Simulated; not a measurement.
# Sn2Nb2RhPd, a composed functional: a self-consistent calculation at fixed positions

Program: an electronic-structure code (development build), plane waves with its own PAW datasets. The cell is a crystal's, with a point defect. It was generated, and needn't be a real material.

## Input

Lengths are in Å, energies in eV and positions fractional. Keys for the starting density, mixing and convergence are left out.

```yaml
crystal:
  lattice:
    - [-3.001101, 6.175575, 3.173739]
    - [3.059798, 0.045444, 3.141548]
    - [3.019643, 3.054259, 0.085599]
  atoms:
    - { symbol: Sn, position: [0.124993, 0.351782, 0.270139] }
    - { symbol: Sn, position: [0.648445, 0.876107, 0.238563] }
    - { symbol: Nb, position: [0.969785, 0.026491, 0.946345] }
    - { symbol: Nb, position: [0.47308, 0.471989, 0.061346] }
    - { symbol: Rh, position: [0.260084, 0.805345, 0.444692] }
    - { symbol: Pd, position: [0.752964, 0.217278, 0.565425] }
kpoints:
  mp_grid: { grid: [2, 3, 3], shift: [0, 0, 0] }
magnetization:
  spin_polarized: false
scf:
  occupations: { method: fermi_dirac, width: 0.0316 }
hamiltonian:
  pseudopotentials: { kind: paw }
  xc:
    exchange: pbe
    correlation: pbe
    exx: { coeff: 0.405, omega: 0.314 }
basis:
  ecutwfc: 420
```

## Result

The hybrid ran on the mesh above. Its free energy and density were then corrected to a 3×5×5 mesh, by adding the change that a PBE run showed between the two meshes.

- Free energy: -34551.1870 eV per cell, -5758.5312 eV per atom (its zero depends on the PAW datasets)
- Valence electrons: 89
- k-points at the start of the run: 10
- Spin: not polarised

Electrons near each atom are the smooth valence density's integral over a sphere (radii in Å: Sn 1.40, Nb 1.40, Rh 1.40, Pd 1.40). The spheres may overlap, only waves up to 11 Å⁻¹ are summed, and the values aren't ionic charges.

| Atom | Electrons |
|---|---|
| Sn 1 | 13.01 |
| Sn 2 | 13.07 |
| Nb 3 | 11.63 |
| Nb 4 | 11.25 |
| Rh 5 | 16.45 |
| Pd 6 | 17.76 |

Long-wave Fourier components of the smooth valence density, as its integral over the cell times exp(-iG·r), in electrons:

| h k l | d, Å | Re | Im |
|---|---|---|---|
| 1 0 0 | 7.105 | 0.69 | 2.41 |
| 0 1 0 | 3.722 | 8.28 | -5.21 |
| 0 1 1 | 3.689 | 3.16 | 4.11 |
| 1 0 1 | 3.646 | -10.3 | 6.05 |
| 1 1 1 | 3.598 | -9.06 | 25.1 |
| 2 0 0 | 3.552 | -13.3 | -10.5 |
| 1 -1 0 | 3.529 | -6.48 | 20.6 |
| 0 0 1 | 3.468 | -9.17 | -17.4 |
| 1 1 0 | 3.105 | 18.7 | 0.40 |
| 2 0 1 | 3.058 | 16.9 | 4.41 |
| 1 -1 -1 | 3.024 | 19.0 | 6.05 |
| 2 1 1 | 2.879 | -3.44 | 3.45 |
| 2 -1 0 | 2.795 | -6.22 | 2.36 |
| 1 0 -1 | 2.766 | 7.14 | -3.16 |

This state isn't known to be the ground state.
